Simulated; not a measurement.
# HgTiO3, r2SCAN with spin-orbit coupling: a self-consistent calculation at fixed positions

Program: an electronic-structure code (development build), plane waves with its own PAW datasets. The cell is a known structure type with other elements put in, then strained and with its atoms displaced. It was generated, and needn't be a real material.

## Input

Lengths are in Å, energies in eV and positions fractional. Keys for the starting density, mixing and convergence are left out.

```yaml
crystal:
  lattice:
    - [3.843562, 0.031647, -0.047351]
    - [0.031647, 3.774463, -0.042144]
    - [-0.047351, -0.042144, 3.778446]
  atoms:
    - { symbol: Hg, position: [0.003772, 0.000777, 0.002763] }
    - { symbol: Ti, position: [0.502631, 0.522955, 0.511505], spin: 1, spin_axis: [-0.01253, -0.01115, 0.99986] }
    - { symbol: O, position: [0.004597, 0.024342, 0.491919] }
    - { symbol: O, position: [0.474707, 0.013934, 0.00287] }
    - { symbol: O, position: [0.985896, 0.505359, 0.013086] }
kpoints:
  mp_grid: { grid: [5, 5, 5], shift: [0.0, 0.0, 0.0] }
magnetization:
  noncollinear: true
  spin_orbit: true
scf:
  occupations: { method: methfessel_paxton, width: 0.0233 }
hamiltonian:
  pseudopotentials: { kind: paw_fr }
  xc: r2scan
basis:
  ecutwfc: 500
```

## Result

- Free energy: -18002.8382 eV per cell, -3600.5676 eV per atom (its zero depends on the PAW datasets)
- Energy extrapolated to zero smearing: -18002.8382 eV per cell
- Valence electrons: 50
- k-points at the start of the run: 125
- Spin: spinor wavefunctions
- Total spin moment of the cell: about (0.0, 0.0, 1.9) μB

Electrons near each atom are the smooth valence density's integral over a sphere (radii in Å: Hg 1.40, Ti 1.40, O 0.95). The spheres may overlap, only waves up to 11 Å⁻¹ are summed, and the values aren't ionic charges. The spin moments are the program's own, under a smooth weight round each atom that overlaps its neighbours', so an atom can show some of a neighbour's spin and they needn't add up to the total.

| Atom | Electrons | Spin moment (x, y, z), μB |
|---|---|---|
| Hg 1 | 20.39 | 0.00, 0.00, 0.01 |
| Ti 2 | 10.33 | -0.02, -0.02, 1.46 |
| O 3 | 5.88 | 0.00, 0.00, 0.03 |
| O 4 | 5.88 | 0.00, 0.00, 0.03 |
| O 5 | 5.89 | 0.00, 0.00, 0.04 |

Long-wave Fourier components of the smooth valence density, as its integral over the cell times exp(-iG·r), in electrons:

| h k l | d, Å | Re | Im |
|---|---|---|---|
| 1 0 0 | 3.842 | 11.2 | -0.68 |
| 0 0 1 | 3.777 | 11.1 | -0.39 |
| 0 1 0 | 3.773 | 11.1 | 0.10 |
| 1 0 -1 | 2.727 | 13.8 | 0.63 |
| 1 1 0 | 2.714 | 13.6 | -2.68 |
| 0 1 -1 | 2.699 | 13.8 | 0.01 |
| 1 -1 0 | 2.671 | 13.6 | -0.37 |
| 1 0 1 | 2.661 | 13.5 | -1.66 |
| 0 1 1 | 2.640 | 13.3 | -1.17 |
| 1 1 -1 | 2.240 | -6.79 | 0.42 |
| 1 -1 -1 | 2.182 | -6.49 | -2.93 |
| 1 -1 1 | 2.179 | -6.65 | -2.10 |
| 1 1 1 | 2.170 | -6.60 | 1.23 |
| 2 0 0 | 1.921 | 20.5 | 0.75 |

This state isn't known to be the ground state.
